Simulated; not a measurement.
# Co2Sb2S2, PBEsol: a self-consistent calculation at fixed positions

Program: an electronic-structure code (development build), plane waves with its own PAW datasets. The cell is disordered. It was generated, and needn't be a real material.

## Input

Lengths are in Å, energies in eV and positions fractional. Keys for the starting density, mixing and convergence are left out.

```yaml
crystal:
  lattice:
    - [4.572181, -0.103348, 0.37053]
    - [-0.347791, 5.152999, -0.334249]
    - [-0.018431, -1.398072, 4.966627]
  atoms:
    - { symbol: Co, position: [0.652366, 0.889933, 0.502321] }
    - { symbol: Co, position: [0.880018, 0.399885, 0.531536] }
    - { symbol: Sb, position: [0.39516, 0.21878, 0.240088] }
    - { symbol: Sb, position: [0.940041, 0.834246, 0.996775] }
    - { symbol: S, position: [0.150832, 0.849644, 0.502796] }
    - { symbol: S, position: [0.392805, 0.497612, 0.890302] }
kpoints:
  mp_grid: { grid: [4, 4, 4], shift: [0.5, 0.0, 0.0] }
magnetization:
  spin_polarized: false
scf:
  occupations: { method: gaussian, width: 0.0104 }
  lower_state_search: "off"
hamiltonian:
  pseudopotentials: { kind: paw }
  xc: pbesol
basis:
  ecutwfc: 420
```

## Result

- Free energy: -24769.3257 eV per cell, -4128.2209 eV per atom (its zero depends on the PAW datasets)
- Energy extrapolated to zero smearing: -24769.3254 eV per cell
- Valence electrons: 76
- k-points at the start of the run: 32
- Spin: not polarised

Electrons near each atom are the smooth valence density's integral over a sphere (radii in Å: Co 1.39, Sb 1.40, S 1.32). The spheres may overlap, only waves up to 11 Å⁻¹ are summed, and the values aren't ionic charges.

| Atom | Electrons |
|---|---|
| Co 1 | 16.52 |
| Co 2 | 16.35 |
| Sb 3 | 13.05 |
| Sb 4 | 13.06 |
| S 5 | 5.38 |
| S 6 | 5.14 |

Long-wave Fourier components of the smooth valence density, as its integral over the cell times exp(-iG·r), in electrons:

| h k l | d, Å | Re | Im |
|---|---|---|---|
| 0 1 0 | 4.870 | 5.88 | 2.75 |
| 0 0 1 | 4.861 | -18.1 | -5.58 |
| 1 0 0 | 4.562 | 3.00 | 13.3 |
| 0 1 -1 | 4.192 | 10.2 | 11.4 |
| 1 -1 0 | 3.456 | 1.34 | -4.12 |
| 1 0 1 | 3.416 | -3.67 | -7.58 |
| 1 -1 1 | 3.266 | 12.9 | -18.7 |
| 1 0 -1 | 3.243 | 9.41 | -23.4 |
| 1 1 0 | 3.215 | -15.5 | 7.72 |
| 0 1 1 | 2.987 | -6.02 | -0.88 |
| 1 1 -1 | 2.934 | 7.37 | 11.6 |
| 0 2 -1 | 2.533 | -2.44 | -25.8 |
| 0 1 -2 | 2.530 | 6.76 | 15.0 |
| 1 -1 -1 | 2.513 | 25.0 | -7.95 |

This state isn't known to be the ground state.
